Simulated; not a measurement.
# Cl3Cd2, r2SCAN: a self-consistent calculation at fixed positions

Program: an electronic-structure code (development build), plane waves with its own PAW datasets. The cell is a crystal's, with a point defect. It was generated, and needn't be a real material.

## Input

Lengths are in Å, energies in eV and positions fractional. Keys for the starting density, mixing and convergence are left out.

```yaml
crystal:
  lattice:
    - [-3.579869, 7.254357, 3.646206]
    - [3.390636, 0.00505, 3.446874]
    - [3.36681, 3.506211, 0.028876]
  atoms:
    - { symbol: Cl, position: [0.137859, 0.296217, 0.248509] }
    - { symbol: Cl, position: [0.650376, 0.811192, 0.232113] }
    - { symbol: Cl, position: [0.875075, 0.631016, 0.786012] }
    - { symbol: Cd, position: [0.032746, 0.06489, 0.986381] }
    - { symbol: Cd, position: [0.494689, 0.482093, 0.991378] }
kpoints:
  mp_grid: { grid: [2, 4, 5], shift: [0.0, 0.0, 0.5] }
magnetization:
  spin_polarized: false
scf:
  occupations: { method: fermi_dirac, width: 0.0114 }
  lower_state_search: "off"
hamiltonian:
  pseudopotentials: { kind: paw }
  xc: r2scan
basis:
  ecutwfc: 500
```

## Result

- Free energy: -19789.7950 eV per cell, -3957.9590 eV per atom (its zero depends on the PAW datasets)
- Energy extrapolated to zero smearing: -19789.7946 eV per cell
- Valence electrons: 61
- k-points at the start of the run: 22
- Spin: not polarised

Electrons near each atom are the smooth valence density's integral over a sphere (radii in Å: Cl 1.28, Cd 1.40). The spheres may overlap, only waves up to 11 Å⁻¹ are summed, and the values aren't ionic charges.

| Atom | Electrons |
|---|---|
| Cl 1 | 6.18 |
| Cl 2 | 6.11 |
| Cl 3 | 6.14 |
| Cd 4 | 18.39 |
| Cd 5 | 18.37 |

Long-wave Fourier components of the smooth valence density, as its integral over the cell times exp(-iG·r), in electrons:

| h k l | d, Å | Re | Im |
|---|---|---|---|
| 1 0 0 | 8.302 | 4.55 | 0.57 |
| 1 0 1 | 4.199 | -2.84 | 1.07 |
| 2 0 0 | 4.151 | 28.0 | -9.84 |
| 0 1 0 | 4.150 | -4.23 | -4.53 |
| 0 1 1 | 4.105 | -4.93 | -10.1 |
| 1 1 1 | 4.003 | 23.8 | -0.48 |
| 1 -1 0 | 3.998 | 36.0 | 5.15 |
| 0 0 1 | 3.963 | 32.5 | -2.70 |
| 2 0 1 | 3.562 | 16.0 | -0.40 |
| 1 1 0 | 3.480 | 14.2 | -8.85 |
| 1 -1 -1 | 3.424 | 18.1 | 3.62 |
| 2 1 1 | 3.253 | -1.81 | -15.8 |
| 2 -1 0 | 3.226 | 2.77 | -1.98 |
| 1 0 -1 | 3.168 | 2.24 | -5.31 |

This state isn't known to be the ground state.
